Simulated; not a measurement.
# Li6Sb2SnAlPd2, BLYP: a self-consistent calculation at fixed positions

Program: an electronic-structure code (development build), plane waves with its own PAW datasets. The cell is a stack of two films. It was generated, and needn't be a real material.

## Input

Lengths are in Å, energies in eV and positions fractional. Keys for the starting density, mixing and convergence are left out.

```yaml
crystal:
  lattice:
    - [4.559535, 0.031278, 0.009459]
    - [2.306854, 4.03844, -0.028251]
    - [0.025204, -0.10147, 11.961116]
  atoms:
    - { symbol: Li, position: [0.434939, 0.402251, 0.045166] }
    - { symbol: Li, position: [0.795475, 0.713196, 0.356182] }
    - { symbol: Li, position: [0.441197, 0.445472, 0.288359] }
    - { symbol: Li, position: [0.769859, 0.726001, 0.598387] }
    - { symbol: Li, position: [0.788014, 0.764772, 0.13697] }
    - { symbol: Li, position: [0.094615, 0.051305, 0.41845] }
    - { symbol: Sb, position: [0.058021, 0.116947, 0.192158] }
    - { symbol: Sb, position: [0.392093, 0.438276, 0.50863] }
    - { symbol: Sn, position: [0.025722, 0.470492, 0.863958] }
    - { symbol: Al, position: [0.434985, 0.720829, 0.699741] }
    - { symbol: Pd, position: [0.373411, 0.769512, 0.933323] }
    - { symbol: Pd, position: [0.682836, 0.120704, 0.762408] }
kpoints:
  mp_grid: { grid: [5, 5, 2], shift: [0.5, 0.0, 0.5] }
magnetization:
  spin_polarized: false
scf:
  occupations: { method: gaussian, width: 0.1749 }
  lower_state_search: "off"
hamiltonian:
  pseudopotentials: { kind: paw }
  xc: blyp
basis:
  ecutwfc: 420
```

## Result

- Free energy: -34792.6282 eV per cell, -2899.3857 eV per atom (its zero depends on the PAW datasets)
- Energy extrapolated to zero smearing: -34792.6126 eV per cell
- Valence electrons: 101
- k-points at the start of the run: 25
- Spin: not polarised

Electrons near each atom are the smooth valence density's integral over a sphere (radii in Å: Li 1.40, Sb 1.40, Sn 1.40, Al 1.40, Pd 1.40). The spheres may overlap, only waves up to 11 Å⁻¹ are summed, and the values aren't ionic charges.

| Atom | Electrons |
|---|---|
| Li 1 | 3.13 |
| Li 2 | 2.58 |
| Li 3 | 2.82 |
| Li 4 | 3.10 |
| Li 5 | 2.78 |
| Li 6 | 2.76 |
| Sb 7 | 13.27 |
| Sb 8 | 13.28 |
| Sn 9 | 12.27 |
| Al 10 | 2.12 |
| Pd 11 | 17.33 |
| Pd 12 | 17.28 |

Long-wave Fourier components of the smooth valence density, as its integral over the cell times exp(-iG·r), in electrons:

| h k l | d, Å | Re | Im |
|---|---|---|---|
| 0 0 1 | 11.960 | 13.4 | 16.8 |
| 0 0 2 | 5.980 | -4.12 | 14.5 |
| 0 1 0 | 4.022 | -2.61 | -4.19 |
| 1 1 0 | 3.990 | 12.0 | 3.13 |
| 0 0 3 | 3.987 | -23.3 | 9.29 |
| 1 0 0 | 3.943 | -5.78 | -6.50 |
| 0 1 -1 | 3.832 | 8.15 | 13.0 |
| 0 1 1 | 3.793 | 4.82 | 6.38 |
| 1 1 -1 | 3.790 | 14.6 | -14.3 |
| 1 1 1 | 3.780 | -15.8 | -21.7 |
| 1 0 1 | 3.759 | -3.72 | -16.6 |
| 1 0 -1 | 3.732 | 15.7 | 7.19 |
| 0 1 -2 | 3.364 | -11.5 | 25.9 |
| 1 1 -2 | 3.326 | 1.15 | -0.72 |

This state isn't known to be the ground state.
